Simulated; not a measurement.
# Tb2Cd6, LDA: a self-consistent calculation at fixed positions

Program: an electronic-structure code (development build), plane waves with its own PAW datasets. The cell is disordered. It was generated, and needn't be a real material.

## Input

Lengths are in Å, energies in eV and positions fractional. Keys for the starting density, mixing and convergence are left out.

```yaml
crystal:
  lattice:
    - [4.609462, -0.779881, -0.67223]
    - [0.157655, 6.511441, 0.702215]
    - [-0.428266, 0.399239, 6.353602]
  atoms:
    - { symbol: Tb, position: [0.87014, 0.824872, 0.490094] }
    - { symbol: Tb, position: [0.935171, 0.602641, 0.075511] }
    - { symbol: Cd, position: [0.396819, 0.685502, 0.774388] }
    - { symbol: Cd, position: [0.391672, 0.478013, 0.444092] }
    - { symbol: Cd, position: [0.02041, 0.150095, 0.12416] }
    - { symbol: Cd, position: [0.910464, 0.373011, 0.695941] }
    - { symbol: Cd, position: [0.452215, 0.082126, 0.564982] }
    - { symbol: Cd, position: [0.449956, 0.940586, 0.077813] }
kpoints:
  mp_grid: { grid: [4, 3, 3], shift: [0.0, 0.0, 0.5] }
magnetization:
  spin_polarized: false
scf:
  occupations: { method: fermi_dirac }
  lower_state_search: "off"
hamiltonian:
  pseudopotentials: { kind: paw }
  xc: lda
basis:
  ecutwfc: 420
```

## Result

- Free energy: -68164.9850 eV per cell, -8520.6231 eV per atom (its zero depends on the PAW datasets)
- Energy extrapolated to zero smearing: -68164.1236 eV per cell
- Valence electrons: 158
- k-points at the start of the run: 19
- Spin: not polarised

Electrons near each atom are the smooth valence density's integral over a sphere (radii in Å: Tb 1.40, Cd 1.40). The spheres may overlap, only waves up to 11 Å⁻¹ are summed, and the values aren't ionic charges.

| Atom | Electrons |
|---|---|
| Tb 1 | 17.03 |
| Tb 2 | 16.96 |
| Cd 3 | 19.05 |
| Cd 4 | 18.98 |
| Cd 5 | 18.87 |
| Cd 6 | 18.90 |
| Cd 7 | 18.94 |
| Cd 8 | 18.90 |

Long-wave Fourier components of the smooth valence density, as its integral over the cell times exp(-iG·r), in electrons:

| h k l | d, Å | Re | Im |
|---|---|---|---|
| 0 1 0 | 6.409 | -0.24 | 9.05 |
| 0 0 1 | 6.168 | -9.76 | 6.00 |
| 0 1 1 | 4.787 | 5.24 | -8.87 |
| 1 0 0 | 4.574 | -3.40 | -7.05 |
| 0 1 -1 | 4.165 | 11.2 | 20.9 |
| 1 0 -1 | 4.078 | 19.5 | 10.4 |
| 1 -1 0 | 3.963 | -14.8 | 12.0 |
| 1 -1 -1 | 3.807 | -15.1 | 30.5 |
| 1 1 0 | 3.522 | -15.9 | -15.0 |
| 1 0 1 | 3.371 | 16.5 | -12.4 |
| 0 2 0 | 3.204 | 12.8 | -10.0 |
| 1 1 -1 | 3.163 | -16.0 | -40.5 |
| 0 0 2 | 3.084 | 22.6 | -38.8 |
| 0 2 1 | 3.020 | -10.7 | -33.2 |

This state isn't known to be the ground state.
